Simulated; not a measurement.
# Au3In3La3, PBE with spin-orbit coupling: a self-consistent calculation at fixed positions

Program: an electronic-structure code (development build), plane waves with its own PAW datasets. The cell is strained, with displaced atoms. It was generated, and needn't be a real material.

## Input

Lengths are in Å, energies in eV and positions fractional. Keys for the starting density, mixing and convergence are left out.

```yaml
crystal:
  lattice:
    - [7.992866, -0.012768, 0.078922]
    - [-4.00749, 6.969637, 0.008331]
    - [0.044073, 0.030817, 4.451378]
  atoms:
    - { symbol: Au, position: [0.998852, 0.998986, 0.489536] }
    - { symbol: In, position: [0.251376, 0.002918, 0.998956] }
    - { symbol: In, position: [0.758331, 0.756386, 0.999387] }
    - { symbol: In, position: [0.007189, 0.251175, 0.008722] }
    - { symbol: Au, position: [0.344867, 0.674118, 0.005781] }
    - { symbol: Au, position: [0.667259, 0.335686, 0.004061] }
    - { symbol: La, position: [0.58992, 0.0044, 0.49937] }
    - { symbol: La, position: [0.410283, 0.425624, 0.501811] }
    - { symbol: La, position: [0.996043, 0.580803, 0.503868] }
kpoints:
  mp_grid: { grid: [3, 3, 4], shift: [0.5, 0.5, 0.0] }
magnetization:
  noncollinear: true
  spin_orbit: true
scf:
  occupations: { method: fermi_dirac }
hamiltonian:
  pseudopotentials: { kind: paw_fr }
  xc: pbe
basis:
  ecutwfc: 420
```

## Result

- Free energy: -75132.7391 eV per cell, -8348.0821 eV per atom (its zero depends on the PAW datasets)
- Energy extrapolated to zero smearing: -75132.6398 eV per cell
- Valence electrons: 129
- k-points at the start of the run: 19
- Spin: spinor wavefunctions, with every site's spin moment under 0.01 μB

Electrons near each atom are the smooth valence density's integral over a sphere (radii in Å: Au 1.40, In 1.40, La 1.40). The spheres may overlap, only waves up to 11 Å⁻¹ are summed, and the values aren't ionic charges.

| Atom | Electrons |
|---|---|
| Au 1 | 17.81 |
| In 2 | 11.41 |
| In 3 | 11.43 |
| In 4 | 11.43 |
| Au 5 | 17.83 |
| Au 6 | 17.81 |
| La 7 | 8.13 |
| La 8 | 8.13 |
| La 9 | 8.12 |

Long-wave Fourier components of the smooth valence density, as its integral over the cell times exp(-iG·r), in electrons:

| h k l | d, Å | Re | Im |
|---|---|---|---|
| 0 1 0 | 6.963 | 5.66 | 0.47 |
| 1 -1 0 | 6.941 | 6.26 | 0.87 |
| 1 0 0 | 6.921 | 4.95 | 0.51 |
| 0 0 1 | 4.450 | 25.1 | -2.16 |
| 1 -2 0 | 4.020 | 26.6 | -7.69 |
| 1 1 0 | 4.008 | 25.8 | -8.49 |
| 2 -1 0 | 3.996 | 28.0 | 5.42 |
| 1 0 1 | 3.785 | -15.5 | -0.93 |
| 0 1 1 | 3.774 | -14.3 | -0.51 |
| 1 -1 1 | 3.764 | -13.1 | -1.12 |
| 1 -1 -1 | 3.729 | -14.6 | -0.08 |
| 0 1 -1 | 3.727 | -13.4 | 0.73 |
| 1 0 -1 | 3.703 | -15.2 | 0.75 |
| 0 2 0 | 3.481 | 1.27 | 1.03 |

This state isn't known to be the ground state.
